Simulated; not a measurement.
# HSiGaBe, PBE with spin-orbit coupling: a self-consistent calculation at fixed positions

Program: an electronic-structure code (development build), plane waves with its own PAW datasets. The cell is a known structure type with other elements put in, then strained and with its atoms displaced. It was generated, and needn't be a real material.

## Input

Lengths are in Å, energies in eV and positions fractional. Keys for the starting density, mixing and convergence are left out.

```yaml
crystal:
  lattice:
    - [3.673497, -0.004565, -0.11869]
    - [-1.840702, 3.142995, 0.07961]
    - [-0.138178, 0.027242, 4.220786]
  atoms:
    - { symbol: H, position: [0.669348, 0.265649, 0.953931] }
    - { symbol: Si, position: [0.30543, 0.681922, 0.444512] }
    - { symbol: Ga, position: [0.683474, 0.278586, 0.570104] }
    - { symbol: Be, position: [0.008912, 0.982863, 0.027684] }
kpoints:
  mp_grid: { grid: [6, 6, 4], shift: [0.0, 0.0, 0.0] }
magnetization:
  noncollinear: true
  spin_orbit: true
scf:
  occupations: { method: cold, width: 0.022 }
hamiltonian:
  pseudopotentials: { kind: paw_fr }
  xc: pbe
basis:
  ecutwfc: 420
```

## Result

- Free energy: -4522.8940 eV per cell, -1130.7235 eV per atom (its zero depends on the PAW datasets)
- Energy extrapolated to zero smearing: -4522.8940 eV per cell
- Valence electrons: 20
- k-points at the start of the run: 76
- Spin: spinor wavefunctions, with every site's spin moment under 0.01 μB

Electrons near each atom are the smooth valence density's integral over a sphere (radii in Å: H 0.66, Si 1.40, Ga 1.40, Be 1.31). The spheres may overlap, only waves up to 11 Å⁻¹ are summed, and the values aren't ionic charges.

| Atom | Electrons |
|---|---|
| H 1 | 0.66 |
| Si 2 | 4.03 |
| Ga 3 | 12.98 |
| Be 4 | 1.37 |

Long-wave Fourier components of the smooth valence density, as its integral over the cell times exp(-iG·r), in electrons:

| h k l | d, Å | Re | Im |
|---|---|---|---|
| 0 0 1 | 4.214 | -9.87 | 3.82 |
| 1 -1 0 | 3.170 | -8.81 | -4.86 |
| 1 0 0 | 3.165 | -4.05 | 7.91 |
| 0 1 0 | 3.140 | -1.73 | -8.65 |
| 1 -1 -1 | 2.613 | 4.33 | 6.45 |
| 1 0 -1 | 2.593 | 6.82 | -4.31 |
| 0 1 1 | 2.534 | 5.45 | 5.64 |
| 0 1 -1 | 2.503 | -2.16 | 6.87 |
| 1 0 1 | 2.472 | -0.46 | -7.26 |
| 1 -1 1 | 2.460 | 8.19 | 0.51 |
| 0 0 2 | 2.107 | 5.21 | -5.25 |
| 2 -1 0 | 1.834 | 5.59 | -3.58 |
| 1 -2 0 | 1.820 | 4.47 | -4.84 |
| 1 1 0 | 1.817 | 6.18 | 1.61 |

This state isn't known to be the ground state.
